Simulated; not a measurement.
# K5F6Te2Au3Ga2Se8, a composed functional: a self-consistent calculation at fixed positions

Program: an electronic-structure code (development build), plane waves with its own PAW datasets. The cell is a stack of two films. It was generated, and needn't be a real material.

## Input

Lengths are in Å, energies in eV and positions fractional. Keys for the starting density, mixing and convergence are left out.

```yaml
crystal:
  lattice:
    - [7.24188, 0.176837, -0.065543]
    - [3.392935, -9.103743, -0.070423]
    - [-0.091943, 0.040964, 10.355571]
  atoms:
    - { symbol: K, position: [0.693965, 0.619668, 0.030616] }
    - { symbol: F, position: [0.257424, 0.180047, 0.363695] }
    - { symbol: F, position: [0.340973, 0.868276, 0.02826] }
    - { symbol: F, position: [0.96115, 0.99341, 0.160646] }
    - { symbol: F, position: [0.472181, 0.424606, 0.09414] }
    - { symbol: F, position: [0.084256, 0.338928, 0.01546] }
    - { symbol: F, position: [0.808395, 0.610965, 0.281124] }
    - { symbol: K, position: [0.256042, 0.500496, 0.305777] }
    - { symbol: K, position: [0.47073, 0.104857, 0.149845] }
    - { symbol: Te, position: [0.101549, 0.841955, 0.112597] }
    - { symbol: Te, position: [0.62598, 0.763235, 0.352458] }
    - { symbol: K, position: [0.869064, 0.294531, 0.224398] }
    - { symbol: K, position: [0.224773, 0.663638, 0.821306] }
    - { symbol: Au, position: [0.733196, 0.156354, 0.844325] }
    - { symbol: Au, position: [0.225843, 0.146639, 0.817951] }
    - { symbol: Au, position: [0.609384, 0.885539, 0.558823] }
    - { symbol: Ga, position: [0.804627, 0.510883, 0.609749] }
    - { symbol: Ga, position: [0.444154, 0.243796, 0.522455] }
    - { symbol: Se, position: [0.893944, 0.346895, 0.782681] }
    - { symbol: Se, position: [0.540452, 0.955355, 0.8509] }
    - { symbol: Se, position: [0.082694, 0.966066, 0.870275] }
    - { symbol: Se, position: [0.961281, 0.679681, 0.602452] }
    - { symbol: Se, position: [0.482213, 0.674161, 0.597823] }
    - { symbol: Se, position: [0.396269, 0.32685, 0.768601] }
    - { symbol: Se, position: [0.74578, 0.088637, 0.540379] }
    - { symbol: Se, position: [0.278007, 0.079119, 0.530208] }
kpoints:
  mp_grid: { grid: [3, 2, 2], shift: [0.5, 0.5, 0.5] }
magnetization:
  spin_polarized: false
scf:
  occupations: { method: fermi_dirac }
  lower_state_search: "off"
hamiltonian:
  pseudopotentials: { kind: paw }
  xc: { exchange: r2scan, correlation: pbe }
basis:
  ecutwfc: 500
```

## Result

- Free energy: -117444.9410 eV per cell, -4517.1131 eV per atom (its zero depends on the PAW datasets)
- Energy extrapolated to zero smearing: -117444.7928 eV per cell
- Valence electrons: 330
- k-points at the start of the run: 6
- Spin: not polarised

Electrons near each atom are the smooth valence density's integral over a sphere (radii in Å: K 1.40, F 0.96, Te 1.40, Au 1.40, Ga 1.40, Se 1.40). The spheres may overlap, only waves up to 11 Å⁻¹ are summed, and the values aren't ionic charges.

| Atom | Electrons |
|---|---|
| K 1 | 7.80 |
| F 2 | 6.73 |
| F 3 | 6.75 |
| F 4 | 7.10 |
| F 5 | 6.68 |
| F 6 | 6.67 |
| F 7 | 6.87 |
| K 8 | 7.81 |
| K 9 | 7.81 |
| Te 10 | 15.43 |
| Te 11 | 14.62 |
| K 12 | 7.79 |
| K 13 | 7.92 |
| Au 14 | 17.78 |
| Au 15 | 17.97 |
| Au 16 | 18.06 |
| Ga 17 | 12.16 |
| Ga 18 | 12.25 |
| Se 19 | 15.05 |
| Se 20 | 14.98 |
| Se 21 | 15.18 |
| Se 22 | 15.09 |
| Se 23 | 15.08 |
| Se 24 | 15.06 |
| Se 25 | 15.17 |
| Se 26 | 15.14 |

Long-wave Fourier components of the smooth valence density, as its integral over the cell times exp(-iG·r), in electrons:

| h k l | d, Å | Re | Im |
|---|---|---|---|
| 0 0 1 | 10.354 | -16.7 | 64.7 |
| 0 1 0 | 9.184 | 43.5 | -13.9 |
| 0 1 -1 | 6.900 | -19.8 | -30.6 |
| 1 0 0 | 6.847 | -23.3 | 5.27 |
| 0 1 1 | 6.841 | 39.4 | 0.14 |
| 1 1 0 | 6.621 | -31.9 | -17.1 |
| 1 0 -1 | 5.748 | 33.3 | -20.8 |
| 1 0 1 | 5.675 | 31.6 | -32.3 |
| 1 1 -1 | 5.629 | 47.6 | -1.72 |
| 1 1 1 | 5.528 | 49.8 | -9.73 |
| 0 0 2 | 5.177 | 2.44 | -8.89 |
| 1 -1 0 | 4.791 | 5.01 | -14.4 |
| 0 2 0 | 4.592 | -13.3 | -19.4 |
| 1 2 0 | 4.564 | 16.2 | 6.46 |

This state isn't known to be the ground state.
